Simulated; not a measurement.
# S6Rb4, PBEsol: a self-consistent calculation at fixed positions

Program: an electronic-structure code (development build), plane waves with its own PAW datasets. The cell matches entry 1527164 of the Crystallography Open Database, at 1.013 times its volume per atom.

## Input

Lengths are in Å, energies in eV and positions fractional. Keys for the starting density, mixing and convergence are left out.

```yaml
crystal:
  lattice:
    - [3.7723392, 5.20937298, 0.0]
    - [3.7723392, -5.20937298, 0.0]
    - [0.0, 0.0, -7.80175782]
  atoms:
    - { symbol: S, position: [0.0629, 0.3855, 0.1508] }
    - { symbol: S, position: [0.9371, 0.6145, 0.6508] }
    - { symbol: S, position: [0.6145, 0.9371, 0.1508] }
    - { symbol: S, position: [0.3855, 0.0629, 0.6508] }
    - { symbol: Rb, position: [0.57, 0.43, 0.3167] }
    - { symbol: Rb, position: [0.43, 0.57, 0.8167] }
    - { symbol: Rb, position: [0.1049, 0.8951, 0.0391] }
    - { symbol: Rb, position: [0.8951, 0.1049, 0.5391] }
    - { symbol: S, position: [0.7947, 0.2053, 0.0] }
    - { symbol: S, position: [0.2053, 0.7947, 0.5] }
kpoints:
  mp_grid: { grid: [3, 3, 3], shift: [0.5, 0.5, 0.5] }
magnetization:
  spin_polarized: false
scf:
  occupations: { method: cold, width: 0.0969 }
  lower_state_search: "off"
hamiltonian:
  pseudopotentials: { kind: paw }
  xc: pbesol
basis:
  ecutwfc: 420
```

## Result

- Free energy: -18185.4936 eV per cell, -1818.5494 eV per atom (its zero depends on the PAW datasets)
- Energy extrapolated to zero smearing: -18185.4936 eV per cell
- Valence electrons: 72
- k-points at the start of the run: 8
- Spin: not polarised

Electrons near each atom are the smooth valence density's integral over a sphere (radii in Å: S 1.32, Rb 1.40). The spheres may overlap, only waves up to 11 Å⁻¹ are summed, and the values aren't ionic charges.

| Atom | Electrons |
|---|---|
| S 1 | 5.33 |
| S 2 | 5.33 |
| S 3 | 5.33 |
| S 4 | 5.33 |
| Rb 5 | 7.45 |
| Rb 6 | 7.45 |
| Rb 7 | 7.47 |
| Rb 8 | 7.47 |
| S 9 | 5.43 |
| S 10 | 5.43 |

Long-wave Fourier components of the smooth valence density, as its integral over the cell times exp(-iG·r), in electrons:

| h k l | d, Å | Re | Im |
|---|---|---|---|
| 0 1 0 | 6.111 | 2.91 | 0.00 |
| 1 0 0 | 6.111 | 2.91 | 0.00 |
| 1 -1 0 | 5.209 | -4.14 | 0.00 |
| 0 1 1 | 4.811 | -5.00 | 0.16 |
| 0 1 -1 | 4.811 | 5.00 | 0.16 |
| 1 0 1 | 4.811 | 5.00 | -0.16 |
| 1 0 -1 | 4.811 | -5.00 | -0.16 |
| 1 -1 1 | 4.332 | 0.75 | 5.42 |
| 1 -1 -1 | 4.332 | -0.75 | 5.42 |
| 0 0 2 | 3.901 | 4.82 | -11.2 |
| 1 1 0 | 3.772 | 14.3 | 0.00 |
| 0 1 2 | 3.288 | 13.2 | -10.6 |
| 0 1 -2 | 3.288 | 13.2 | 10.6 |
| 1 0 2 | 3.288 | 13.2 | -10.6 |

This state isn't known to be the ground state.
